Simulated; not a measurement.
# Cs2Er2Ag2S6, revPBE: a self-consistent calculation at fixed positions

Program: an electronic-structure code (development build), plane waves with its own PAW datasets. The cell is a slab in vacuum. It was generated, and needn't be a real material.

## Input

Lengths are in Å, energies in eV and positions fractional. Keys for the starting density, mixing and convergence are left out.

```yaml
crystal:
  lattice:
    - [4.239343, 0.0, 0.0]
    - [-2.312689, -13.505247, 0.0]
    - [0.0, 0.0, 17.458861]
  atoms:
    - { symbol: Cs, position: [0.837654, 0.633145, 0.1203] }
    - { symbol: Cs, position: [0.466915, 0.961947, 0.287985] }
    - { symbol: Er, position: [0.037823, 0.971476, 0.032698] }
    - { symbol: Er, position: [0.181644, 0.30481, 0.207099] }
    - { symbol: Ag, position: [0.682638, 0.440795, 0.327126] }
    - { symbol: Ag, position: [0.617443, 0.17225, 0.086969] }
    - { symbol: S, position: [0.237661, 0.495021, 0.255871] }
    - { symbol: S, position: [0.098745, 0.090395, 0.154422] }
    - { symbol: S, position: [0.477645, 0.869243, 0.102161] }
    - { symbol: S, position: [0.657835, 0.359473, 0.117578] }
    - { symbol: S, position: [0.827821, 0.738521, 0.30921] }
    - { symbol: S, position: [0.599349, 0.247909, 0.299536] }
kpoints:
  mp_grid: { grid: [4, 2, 1], shift: [0.5, 0.5, 0.0] }
magnetization:
  spin_polarized: false
scf:
  occupations: { method: fermi_dirac }
  lower_state_search: "off"
hamiltonian:
  pseudopotentials: { kind: paw }
  xc: revpbe
basis:
  ecutwfc: 420
```

## Result

- Free energy: -56171.2038 eV per cell, -4680.9337 eV per atom (its zero depends on the PAW datasets)
- Energy extrapolated to zero smearing: -56170.4804 eV per cell
- Valence electrons: 136
- k-points at the start of the run: 4
- Spin: not polarised

Electrons near each atom are the smooth valence density's integral over a sphere (radii in Å: Cs 1.40, Er 1.40, Ag 1.40, S 1.32). The spheres may overlap, only waves up to 11 Å⁻¹ are summed, and the values aren't ionic charges.

| Atom | Electrons |
|---|---|
| Cs 1 | 6.69 |
| Cs 2 | 6.69 |
| Er 3 | 19.94 |
| Er 4 | 19.97 |
| Ag 5 | 17.90 |
| Ag 6 | 17.94 |
| S 7 | 5.21 |
| S 8 | 5.26 |
| S 9 | 5.21 |
| S 10 | 5.25 |
| S 11 | 4.91 |
| S 12 | 5.21 |

Long-wave Fourier components of the smooth valence density, as its integral over the cell times exp(-iG·r), in electrons:

| h k l | d, Å | Re | Im |
|---|---|---|---|
| 0 0 1 | 17.459 | 46.5 | -95.4 |
| 0 1 0 | 13.505 | 6.61 | -34.8 |
| 0 1 1 | 10.682 | 1.47 | 0.94 |
| 0 1 -1 | 10.682 | 61.1 | -21.8 |
| 0 0 2 | 8.729 | -21.1 | -33.0 |
| 0 1 2 | 7.331 | 19.3 | -5.35 |
| 0 1 -2 | 7.331 | 50.7 | 39.5 |
| 0 2 0 | 6.753 | 6.93 | 18.4 |
| 0 2 1 | 6.298 | 18.1 | -4.35 |
| 0 2 -1 | 6.298 | -15.4 | -10.3 |
| 0 0 3 | 5.820 | 16.8 | -12.8 |
| 0 1 3 | 5.345 | 9.62 | -11.2 |
| 0 1 -3 | 5.345 | 2.93 | 36.0 |
| 0 2 2 | 5.341 | 0.04 | -0.72 |

This state isn't known to be the ground state.
